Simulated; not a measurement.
# As8Pa4, r2SCAN: a self-consistent calculation at fixed positions

Program: an electronic-structure code (development build), plane waves with its own PAW datasets. The cell is a known structure type with other elements put in, at an estimated volume, with no exact symmetry. It was generated, and needn't be a real material.

## Input

Lengths are in Å, energies in eV and positions fractional. Keys for the starting density, mixing and convergence are left out.

```yaml
crystal:
  lattice:
    - [8.03988172, 0.16674217, -0.2253668]
    - [0.08337109, 4.03083252, -0.08369153]
    - [-0.23079135, -0.17141167, 8.03208386]
  atoms:
    - { symbol: As, position: [0.999894, 0.467079, 0.326309] }
    - { symbol: As, position: [0.475864, 0.529778, 0.354888] }
    - { symbol: As, position: [0.250959, 0.062676, 0.658224] }
    - { symbol: As, position: [0.738504, 0.017749, 0.690562] }
    - { symbol: As, position: [0.008787, 0.023272, 0.002329] }
    - { symbol: As, position: [0.499986, 0.009077, 0.005091] }
    - { symbol: As, position: [0.244245, 0.526419, 0.011475] }
    - { symbol: As, position: [0.756635, 0.505502, 0.995662] }
    - { symbol: Pa, position: [0.022602, 0.518312, 0.743175] }
    - { symbol: Pa, position: [0.492297, 0.460635, 0.724207] }
    - { symbol: Pa, position: [0.245857, 0.011169, 0.271872] }
    - { symbol: Pa, position: [0.791659, 0.00647, 0.273469] }
kpoints:
  mp_grid: { grid: [3, 5, 3], shift: [0.0, 0.5, 0.5] }
magnetization:
  spin_polarized: false
scf:
  occupations: { method: fermi_dirac, width: 0.0106 }
  lower_state_search: "off"
hamiltonian:
  pseudopotentials: { kind: paw }
  xc: r2scan
basis:
  ecutwfc: 500
```

## Result

- Free energy: -93555.8114 eV per cell, -7796.3176 eV per atom (its zero depends on the PAW datasets)
- Energy extrapolated to zero smearing: -93555.8098 eV per cell
- Valence electrons: 172
- k-points at the start of the run: 23
- Spin: not polarised

Electrons near each atom are the smooth valence density's integral over a sphere (radii in Å: As 1.40, Pa 1.40). The spheres may overlap, only waves up to 11 Å⁻¹ are summed, and the values aren't ionic charges.

| Atom | Electrons |
|---|---|
| As 1 | 14.59 |
| As 2 | 14.26 |
| As 3 | 14.51 |
| As 4 | 14.29 |
| As 5 | 14.35 |
| As 6 | 14.08 |
| As 7 | 14.31 |
| As 8 | 14.15 |
| Pa 9 | 9.76 |
| Pa 10 | 9.79 |
| Pa 11 | 9.82 |
| Pa 12 | 9.74 |

Long-wave Fourier components of the smooth valence density, as its integral over the cell times exp(-iG·r), in electrons:

| h k l | d, Å | Re | Im |
|---|---|---|---|
| 1 0 0 | 8.025 | 3.14 | -5.43 |
| 0 0 1 | 8.018 | 22.8 | 0.07 |
| 1 0 -1 | 5.836 | 6.79 | 7.89 |
| 1 0 1 | 5.521 | 1.40 | -1.75 |
| 0 1 0 | 4.026 | -0.27 | -7.93 |
| 2 0 0 | 4.013 | 0.26 | 2.70 |
| 0 0 2 | 4.009 | -3.72 | 1.25 |
| 2 0 -1 | 3.671 | -9.28 | 11.6 |
| 1 0 -2 | 3.668 | -0.80 | -3.78 |
| 0 1 -1 | 3.657 | -3.05 | -10.2 |
| 1 1 0 | 3.657 | -1.78 | -0.36 |
| 1 -1 0 | 3.543 | 1.31 | 5.60 |
| 0 1 1 | 3.541 | 6.28 | 16.6 |
| 2 0 1 | 3.511 | 6.64 | -18.4 |

This state isn't known to be the ground state.
